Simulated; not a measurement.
# H2Y2C, a composed functional: a self-consistent calculation at fixed positions

Program: an electronic-structure code (development build), plane waves with its own PAW datasets. The cell is strained, with displaced atoms. It was generated, and needn't be a real material.

## Input

Lengths are in Å, energies in eV and positions fractional. Keys for the starting density, mixing and convergence are left out.

```yaml
crystal:
  lattice:
    - [1.789126, 3.17598, 0.017197]
    - [-1.786862, 3.174673, 0.011038]
    - [0.010104, 0.026745, 6.044792]
  atoms:
    - { symbol: H, position: [0.291662, 0.296996, 0.61817] }
    - { symbol: H, position: [0.571413, 0.69683, 0.383903] }
    - { symbol: "Y", position: [0.311995, 0.339024, 0.196946] }
    - { symbol: "Y", position: [0.615963, 0.704517, 0.809584] }
    - { symbol: C, position: [0.998137, 0.955873, 0.98202] }
kpoints:
  mp_grid: { grid: [4, 4, 2], shift: [0, 0, 0] }
magnetization:
  spin_polarized: false
scf:
  occupations: { method: fermi_dirac }
hamiltonian:
  pseudopotentials: { kind: paw }
  xc: { exchange: pbesol, correlation: pbesol, exx: { coeff: 0.076 } }
basis:
  ecutwfc: 420
```

## Result

The hybrid ran on the mesh above. Its free energy and density were then corrected to a 6×6×3 mesh, by adding the change that a PBEsol run showed between the two meshes.

- Free energy: -7881.0489 eV per cell, -1576.2098 eV per atom (its zero depends on the PAW datasets)
- Valence electrons: 28
- k-points at the start of the run: 20
- Spin: not polarised

Electrons near each atom are the smooth valence density's integral over a sphere (radii in Å: H 0.66, Y 1.40, C 1.06). The spheres may overlap, only waves up to 11 Å⁻¹ are summed, and the values aren't ionic charges.

| Atom | Electrons |
|---|---|
| H 1 | 0.64 |
| H 2 | 0.64 |
| Y 3 | 9.03 |
| Y 4 | 9.18 |
| C 5 | 3.87 |

Long-wave Fourier components of the smooth valence density, as its integral over the cell times exp(-iG·r), in electrons:

| h k l | d, Å | Re | Im |
|---|---|---|---|
| 0 0 1 | 6.045 | 8.42 | 0.35 |
| 1 1 0 | 3.175 | -3.89 | -0.11 |
| 1 0 0 | 3.117 | -4.49 | -1.85 |
| 0 1 0 | 3.115 | -2.43 | 1.39 |
| 0 0 2 | 3.022 | -5.47 | 0.89 |
| 1 1 1 | 2.821 | 8.13 | 1.29 |
| 1 1 -1 | 2.801 | -5.96 | -0.02 |
| 1 0 1 | 2.779 | -5.53 | -1.00 |
| 0 1 1 | 2.771 | -6.07 | 2.43 |
| 0 1 -1 | 2.767 | 8.46 | -0.33 |
| 1 0 -1 | 2.762 | 7.47 | 1.01 |
| 1 1 2 | 2.199 | 8.60 | 1.48 |
| 1 1 -2 | 2.179 | -0.52 | -0.46 |
| 1 0 2 | 2.178 | 0.06 | -0.16 |

This state isn't known to be the ground state.
